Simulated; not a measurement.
# ErCrSe2, a composed functional: a self-consistent calculation at fixed positions

Program: an electronic-structure code (development build), plane waves with its own PAW datasets. The cell is a known structure type with other elements put in, then strained and with its atoms displaced. It was generated, and needn't be a real material.

## Input

Lengths are in Å, energies in eV and positions fractional. Keys for the starting density, mixing and convergence are left out.

```yaml
crystal:
  lattice:
    - [1.932277, 3.318316, -0.025488]
    - [-1.889063, 3.293366, 0.008041]
    - [-0.075005, -2.222101, 6.760523]
  atoms:
    - { symbol: Er, position: [0.499171, 0.526344, 0.525517] }
    - { symbol: Cr, position: [0.996519, 0.003792, 0.008835] }
    - { symbol: Se, position: [0.253493, 0.267775, 0.789856] }
    - { symbol: Se, position: [0.766807, 0.725393, 0.219265] }
kpoints:
  mp_grid: { grid: [6, 6, 3], shift: [0.0, 0.5, 0.0] }
magnetization:
  spin_polarized: false
scf:
  occupations: { method: fermi_dirac }
  lower_state_search: "off"
hamiltonian:
  pseudopotentials: { kind: paw }
  xc:
    exchange: { pbe: { weight: 1.0, kappa: 0.521, mu: 0.2422 } }
    correlation: pbe
basis:
  ecutwfc: 420
```

## Result

- Free energy: -26430.7693 eV per cell, -6607.6923 eV per atom (its zero depends on the PAW datasets)
- Energy extrapolated to zero smearing: -26430.4047 eV per cell
- Valence electrons: 68
- k-points at the start of the run: 54
- Spin: not polarised

Electrons near each atom are the smooth valence density's integral over a sphere (radii in Å: Er 1.40, Cr 1.40, Se 1.40). The spheres may overlap, only waves up to 11 Å⁻¹ are summed, and the values aren't ionic charges.

| Atom | Electrons |
|---|---|
| Er 1 | 20.07 |
| Cr 2 | 13.13 |
| Se 3 | 15.22 |
| Se 4 | 15.15 |

Long-wave Fourier components of the smooth valence density, as its integral over the cell times exp(-iG·r), in electrons:

| h k l | d, Å | Re | Im |
|---|---|---|---|
| 0 0 1 | 6.754 | -0.39 | 2.27 |
| 0 0 2 | 3.377 | 3.69 | -4.88 |
| 1 0 0 | 3.273 | -4.48 | 0.07 |
| 1 1 -1 | 3.265 | -8.47 | 0.58 |
| 0 1 0 | 3.253 | -8.29 | 2.23 |
| 1 0 -1 | 3.178 | 2.76 | 4.04 |
| 1 1 0 | 3.138 | 2.12 | -1.47 |
| 0 1 -1 | 3.117 | 2.31 | -0.89 |
| 0 1 1 | 2.775 | 41.3 | -5.29 |
| 1 1 -2 | 2.775 | 41.9 | 3.48 |
| 1 0 1 | 2.758 | 42.6 | -4.29 |
| 1 0 -2 | 2.594 | -13.3 | -3.03 |
| 1 1 1 | 2.555 | -9.94 | 4.05 |
| 0 1 -2 | 2.538 | -10.4 | -1.73 |

This state isn't known to be the ground state.
